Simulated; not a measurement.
# ZrNb3O12K4, r2SCAN: a self-consistent calculation at fixed positions

Program: an electronic-structure code (development build), plane waves with its own PAW datasets. The cell is a crystal's, with a point defect. It was generated, and needn't be a real material.

## Input

Lengths are in Å, energies in eV and positions fractional. Keys for the starting density, mixing and convergence are left out.

```yaml
crystal:
  lattice:
    - [4.0774512, 4.0774512, 0.0]
    - [-4.0774512, 4.0774512, 0.0]
    - [0.0, 0.0, 8.1549024]
  atoms:
    - { symbol: Zr, position: [0.0, 0.0, 0.0] }
    - { symbol: Nb, position: [0.0, 0.0, 0.5] }
    - { symbol: Nb, position: [0.5, 0.5, 0.0] }
    - { symbol: Nb, position: [0.5, 0.5, 0.5] }
    - { symbol: O, position: [0.247508155, 0.752491845, 0.0], spin: 0.167 }
    - { symbol: O, position: [0.25, 0.75, 0.5] }
    - { symbol: O, position: [0.752491845, 0.247508155, 0.0], spin: 0.167 }
    - { symbol: O, position: [0.75, 0.25, 0.5] }
    - { symbol: O, position: [0.247508155, 0.247508155, 0.0], spin: 0.167 }
    - { symbol: O, position: [0.25, 0.25, 0.5] }
    - { symbol: O, position: [0.752491845, 0.752491845, 0.0], spin: 0.167 }
    - { symbol: O, position: [0.75, 0.75, 0.5] }
    - { symbol: O, position: [0.0, 0.0, 0.247508155], spin: 0.167 }
    - { symbol: O, position: [0.0, 0.0, 0.752491845], spin: 0.167 }
    - { symbol: O, position: [0.5, 0.5, 0.25] }
    - { symbol: O, position: [0.5, 0.5, 0.75] }
    - { symbol: K, position: [0.5, 0.0, 0.25] }
    - { symbol: K, position: [0.5, 0.0, 0.75] }
    - { symbol: K, position: [0.0, 0.5, 0.25] }
    - { symbol: K, position: [0.0, 0.5, 0.75] }
kpoints:
  mp_grid: { grid: [3, 3, 3], shift: [0.0, 0.0, 0.5] }
magnetization:
  spin_polarized: true
scf:
  occupations: { method: fermi_dirac, width: 0.0242 }
hamiltonian:
  pseudopotentials: { kind: paw }
  xc: r2scan
basis:
  ecutwfc: 500
```

## Result

- Free energy: -30901.5285 eV per cell, -1545.0764 eV per atom (its zero depends on the PAW datasets)
- Energy extrapolated to zero smearing: -30901.5233 eV per cell
- Valence electrons: 159
- k-points at the start of the run: 6
- Spin: collinear
- Total spin moment of the cell: about 1.0 μB

Electrons near each atom are the smooth valence density's integral over a sphere (radii in Å: Zr 1.40, Nb 1.40, O 0.95, K 1.40). The spheres may overlap, only waves up to 11 Å⁻¹ are summed, and the values aren't ionic charges. The spin moments are the program's own, from other spheres that don't overlap.

| Atom | Electrons | Spin moment, μB |
|---|---|---|
| Zr 1 | 10.79 | -0.01 |
| Nb 2 | 11.54 | -0.02 |
| Nb 3 | 11.51 | -0.04 |
| Nb 4 | 11.57 | -0.01 |
| O 5 | 5.73 | 0.16 |
| O 6 | 5.73 | 0.03 |
| O 7 | 5.73 | 0.16 |
| O 8 | 5.73 | 0.03 |
| O 9 | 5.73 | 0.16 |
| O 10 | 5.73 | 0.03 |
| O 11 | 5.73 | 0.16 |
| O 12 | 5.73 | 0.03 |
| O 13 | 5.74 | 0.09 |
| O 14 | 5.74 | 0.09 |
| O 15 | 5.73 | 0.06 |
| O 16 | 5.73 | 0.06 |
| K 17 | 7.90 | 0.00 |
| K 18 | 7.90 | 0.00 |
| K 19 | 7.90 | 0.00 |
| K 20 | 7.90 | 0.00 |

Long-wave Fourier components of the smooth valence density, as its integral over the cell times exp(-iG·r), in electrons:

| h k l | d, Å | Re | Im |
|---|---|---|---|
| 0 0 1 | 8.155 | -0.72 | 0.00 |
| 0 1 0 | 5.766 | -0.47 | 0.00 |
| 1 0 0 | 5.766 | -0.47 | 0.00 |
| 0 1 1 | 4.708 | -0.34 | 0.00 |
| 0 1 -1 | 4.708 | -0.34 | 0.00 |
| 1 0 1 | 4.708 | -0.34 | 0.00 |
| 1 0 -1 | 4.708 | -0.34 | 0.00 |
| 0 0 2 | 4.077 | 28.8 | 0.00 |
| 1 1 0 | 4.077 | 28.9 | 0.00 |
| 1 -1 0 | 4.077 | 28.9 | 0.00 |
| 1 1 1 | 3.647 | -0.58 | 0.00 |
| 1 1 -1 | 3.647 | -0.58 | 0.00 |
| 1 -1 1 | 3.647 | -0.58 | 0.00 |
| 1 -1 -1 | 3.647 | -0.58 | 0.00 |

This state isn't known to be the ground state.
